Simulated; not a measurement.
# O6ZnV2, PBE: a self-consistent calculation at fixed positions

Program: an electronic-structure code (development build), plane waves with its own PAW datasets. The cell is disordered. It was generated, and needn't be a real material.

## Input

Lengths are in Å, energies in eV and positions fractional. Keys for the starting density, mixing and convergence are left out.

```yaml
crystal:
  lattice:
    - [4.519503, 0.903841, -1.160605]
    - [0.0203, 4.138685, 1.296047]
    - [-0.199986, -0.148711, 5.374375]
  atoms:
    - { symbol: O, position: [0.951989, 0.182342, 0.656681] }
    - { symbol: O, position: [0.90963, 0.618683, 0.526846] }
    - { symbol: O, position: [0.631714, 0.63695, 0.214251] }
    - { symbol: O, position: [0.225484, 0.82196, 0.081062] }
    - { symbol: O, position: [0.370834, 0.573723, 0.913658] }
    - { symbol: O, position: [0.081146, 0.032869, 0.422486] }
    - { symbol: Zn, position: [0.359966, 0.557996, 0.518875] }
    - { symbol: V, position: [0.919567, 0.439806, 0.984622] }
    - { symbol: V, position: [0.549286, 0.110826, 0.311145] }
kpoints:
  mp_grid: { grid: [4, 5, 4], shift: [0.5, 0.0, 0.0] }
magnetization:
  spin_polarized: false
scf:
  occupations: { method: fermi_dirac }
  lower_state_search: "off"
hamiltonian:
  pseudopotentials: { kind: paw }
  xc: pbe
basis:
  ecutwfc: 420
```

## Result

- Free energy: -12530.4039 eV per cell, -1392.2671 eV per atom (its zero depends on the PAW datasets)
- Energy extrapolated to zero smearing: -12530.2483 eV per cell
- Valence electrons: 74
- k-points at the start of the run: 40
- Spin: not polarised

Electrons near each atom are the smooth valence density's integral over a sphere (radii in Å: O 0.95, Zn 1.40, V 1.40). The spheres may overlap, only waves up to 11 Å⁻¹ are summed, and the values aren't ionic charges.

| Atom | Electrons |
|---|---|
| O 1 | 5.38 |
| O 2 | 5.46 |
| O 3 | 5.48 |
| O 4 | 5.46 |
| O 5 | 5.48 |
| O 6 | 5.45 |
| Zn 7 | 11.37 |
| V 8 | 11.65 |
| V 9 | 11.82 |

Long-wave Fourier components of the smooth valence density, as the integral over the cell of the density times exp(-iG·r), in electrons:

| h k l | d, Å | Re | Im |
|---|---|---|---|
| 0 0 1 | 4.888 | -6.05 | -9.77 |
| 1 0 0 | 4.458 | 0.46 | -2.97 |
| 0 1 0 | 4.084 | -12.7 | 1.77 |
| 1 0 -1 | 4.019 | 1.01 | -9.44 |
| 0 1 1 | 3.784 | -5.57 | -7.88 |
| 1 1 0 | 3.378 | 7.72 | -4.98 |
| 1 -1 -1 | 2.981 | -1.44 | -6.48 |
| 1 0 1 | 2.858 | 6.39 | 12.7 |
| 1 1 1 | 2.798 | -1.87 | -4.90 |
| 1 1 -1 | 2.761 | -6.10 | -14.7 |
| 1 -1 0 | 2.743 | -6.93 | 4.11 |
| 0 1 -1 | 2.734 | -6.93 | 9.86 |
| 1 0 -2 | 2.522 | 11.0 | -3.34 |
| 0 1 2 | 2.474 | -11.5 | 9.93 |

This state isn't known to be the ground state.
